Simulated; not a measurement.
# H2O4MgC2LiCr, r2SCAN +U: a self-consistent calculation at fixed positions

Program: an electronic-structure code (development build), plane waves with its own PAW datasets. The cell is a stack of two films. It was generated, and needn't be a real material.

## Input

Lengths are in Å, energies in eV and positions fractional. Keys for the starting density, mixing and convergence are left out.

```yaml
crystal:
  lattice:
    - [2.796463, 0.012043, 0.010223]
    - [-1.387802, 2.413731, -0.005559]
    - [0.120548, -0.006085, 32.8656]
  atoms:
    - { symbol: H, position: [0.016133, 0.450082, 0.312613] }
    - { symbol: O, position: [0.014177, 0.447159, 0.338725] }
    - { symbol: Mg, position: [0.346142, 0.116471, 0.371688] }
    - { symbol: O, position: [0.686274, 0.79269, 0.404195] }
    - { symbol: H, position: [0.675541, 0.777076, 0.430772] }
    - { symbol: C, position: [0.681843, 0.777993, 0.500731] }
    - { symbol: C, position: [0.017211, 0.454118, 0.50101] }
    - { symbol: O, position: [0.834364, 0.975407, 0.846222] }
    - { symbol: O, position: [0.165753, 0.635831, 0.932081] }
    - { symbol: Li, position: [0.496797, 0.295931, 0.88884] }
    - { symbol: Cr, position: [0.828667, 0.971721, 0.966564] }
kpoints:
  mp_grid: { grid: [7, 7, 1], shift: [0.5, 0.0, 0.5] }
magnetization:
  spin_polarized: true
scf:
  occupations: { method: fermi_dirac }
hamiltonian:
  pseudopotentials: { kind: paw }
  xc: r2scan
  hubbard:
    projectors: all-electron-ortho-atomic
    sites: [{ species: Cr, l: d, u_eff: 4.95 }]
basis:
  ecutwfc: 500
```

## Result

- Free energy: -8319.7665 eV per cell, -756.3424 eV per atom (its zero depends on the PAW datasets)
- Energy extrapolated to zero smearing: -8319.7339 eV per cell
- Valence electrons: 61
- k-points at the start of the run: 25
- Spin: collinear
- Total spin moment of the cell: about 2.8 μB

Electrons near each atom are the smooth valence density's integral over a sphere (radii in Å: H 0.66, O 0.95, Mg 1.40, C 1.06, Li 1.40, Cr 1.40). The spheres may overlap, only waves up to 11 Å⁻¹ are summed, and the values aren't ionic charges. The spin moments are the program's own, from other spheres that don't overlap.

| Atom | Electrons | Spin moment, μB |
|---|---|---|
| H 1 | 1.40 | 0.00 |
| O 2 | 6.13 | 0.00 |
| Mg 3 | 10.79 | 0.00 |
| O 4 | 6.12 | 0.00 |
| H 5 | 1.34 | 0.00 |
| C 6 | 3.92 | 0.09 |
| C 7 | 3.92 | -0.09 |
| O 8 | 5.24 | -1.29 |
| O 9 | 5.79 | -0.13 |
| Li 10 | 3.19 | 0.00 |
| Cr 11 | 13.65 | 3.05 |

Eigenvalues of the Hubbard occupation matrices (spin up; spin down):

- Cr 11 3d: 0.54 0.80 0.98 0.99 0.99; 0.04 0.04 0.04 0.09 0.09

Long-wave Fourier components of the smooth valence density, as its integral over the cell times exp(-iG·r), in electrons:

| h k l | d, Å | Re | Im |
|---|---|---|---|
| 0 0 1 | 32.865 | 0.51 | -4.70 |
| 0 0 2 | 16.433 | 21.6 | 40.7 |
| 0 0 3 | 10.955 | 12.9 | 4.14 |
| 0 0 4 | 8.216 | -9.12 | 10.8 |
| 0 0 5 | 6.573 | 3.70 | 20.8 |
| 0 0 6 | 5.478 | 10.7 | -1.75 |
| 0 0 7 | 4.695 | -12.2 | 17.8 |
| 0 0 8 | 4.108 | 7.55 | 13.8 |
| 0 0 9 | 3.652 | -15.9 | 7.15 |
| 0 0 10 | 3.287 | -5.39 | 5.89 |
| 0 0 11 | 2.988 | -11.7 | 0.24 |
| 0 0 12 | 2.739 | 0.05 | -0.52 |
| 0 0 13 | 2.528 | -6.43 | 0.65 |
| 1 0 0 | 2.430 | 5.86 | 6.54 |

This state isn't known to be the ground state.
